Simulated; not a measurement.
# W4Sn8, r2SCAN: a self-consistent calculation at fixed positions

Program: an electronic-structure code (development build), plane waves with its own PAW datasets. The cell is disordered. It was generated, and needn't be a real material.

## Input

Lengths are in Å, energies in eV and positions fractional. Keys for the starting density, mixing and convergence are left out.

```yaml
crystal:
  lattice:
    - [6.654541, 1.022063, 0.147239]
    - [0.926652, 7.16456, 0.89656]
    - [-0.381743, 0.056994, 5.76701]
  atoms:
    - { symbol: W, position: [0.733311, 0.551216, 0.74388] }
    - { symbol: W, position: [0.995537, 0.471362, 0.291678] }
    - { symbol: W, position: [0.947094, 0.851111, 0.562935] }
    - { symbol: W, position: [0.972112, 0.086476, 0.09766] }
    - { symbol: Sn, position: [0.592574, 0.422694, 0.184606] }
    - { symbol: Sn, position: [0.582235, 0.2133, 0.814657] }
    - { symbol: Sn, position: [0.156944, 0.315227, 0.771165] }
    - { symbol: Sn, position: [0.595236, 0.821854, 0.09291] }
    - { symbol: Sn, position: [0.227951, 0.706306, 0.032713] }
    - { symbol: Sn, position: [0.336828, 0.566081, 0.519766] }
    - { symbol: Sn, position: [0.44642, 0.93363, 0.629862] }
    - { symbol: Sn, position: [0.358568, 0.168725, 0.207134] }
kpoints:
  mp_grid: { grid: [3, 3, 3], shift: [0.0, 0.0, 0.0] }
magnetization:
  spin_polarized: false
scf:
  occupations: { method: fermi_dirac }
  lower_state_search: "off"
hamiltonian:
  pseudopotentials: { kind: paw }
  xc: r2scan
basis:
  ecutwfc: 500
```

## Result

- Free energy: -89881.4314 eV per cell, -7490.1193 eV per atom (its zero depends on the PAW datasets)
- Energy extrapolated to zero smearing: -89881.2691 eV per cell
- Valence electrons: 168
- k-points at the start of the run: 14
- Spin: not polarised

Electrons near each atom are the smooth valence density's integral over a sphere (radii in Å: W 1.40, Sn 1.40). The spheres may overlap, only waves up to 11 Å⁻¹ are summed, and the values aren't ionic charges.

| Atom | Electrons |
|---|---|
| W 1 | 12.19 |
| W 2 | 12.12 |
| W 3 | 11.93 |
| W 4 | 12.09 |
| Sn 5 | 12.55 |
| Sn 6 | 12.54 |
| Sn 7 | 12.46 |
| Sn 8 | 12.38 |
| Sn 9 | 12.39 |
| Sn 10 | 12.50 |
| Sn 11 | 12.42 |
| Sn 12 | 12.57 |

Long-wave Fourier components of the smooth valence density, as its integral over the cell times exp(-iG·r), in electrons:

| h k l | d, Å | Re | Im |
|---|---|---|---|
| 0 1 0 | 6.923 | -10.9 | -1.72 |
| 1 0 0 | 6.448 | -13.8 | -8.20 |
| 0 0 1 | 5.717 | 10.9 | -0.39 |
| 1 1 0 | 5.579 | -6.04 | 0.78 |
| 0 1 1 | 4.750 | 4.83 | -8.09 |
| 1 0 -1 | 4.459 | -1.02 | 9.69 |
| 1 -1 0 | 4.163 | -0.45 | -1.52 |
| 0 1 -1 | 4.130 | 8.11 | -12.8 |
| 1 0 1 | 4.117 | -8.57 | 0.52 |
| 1 1 1 | 4.085 | 5.06 | -13.3 |
| 1 1 -1 | 3.907 | 8.78 | -2.47 |
| 1 -1 -1 | 3.608 | -1.77 | 4.03 |
| 1 2 0 | 3.494 | -5.64 | 11.8 |
| 0 2 0 | 3.461 | 0.86 | 3.15 |

This state isn't known to be the ground state.
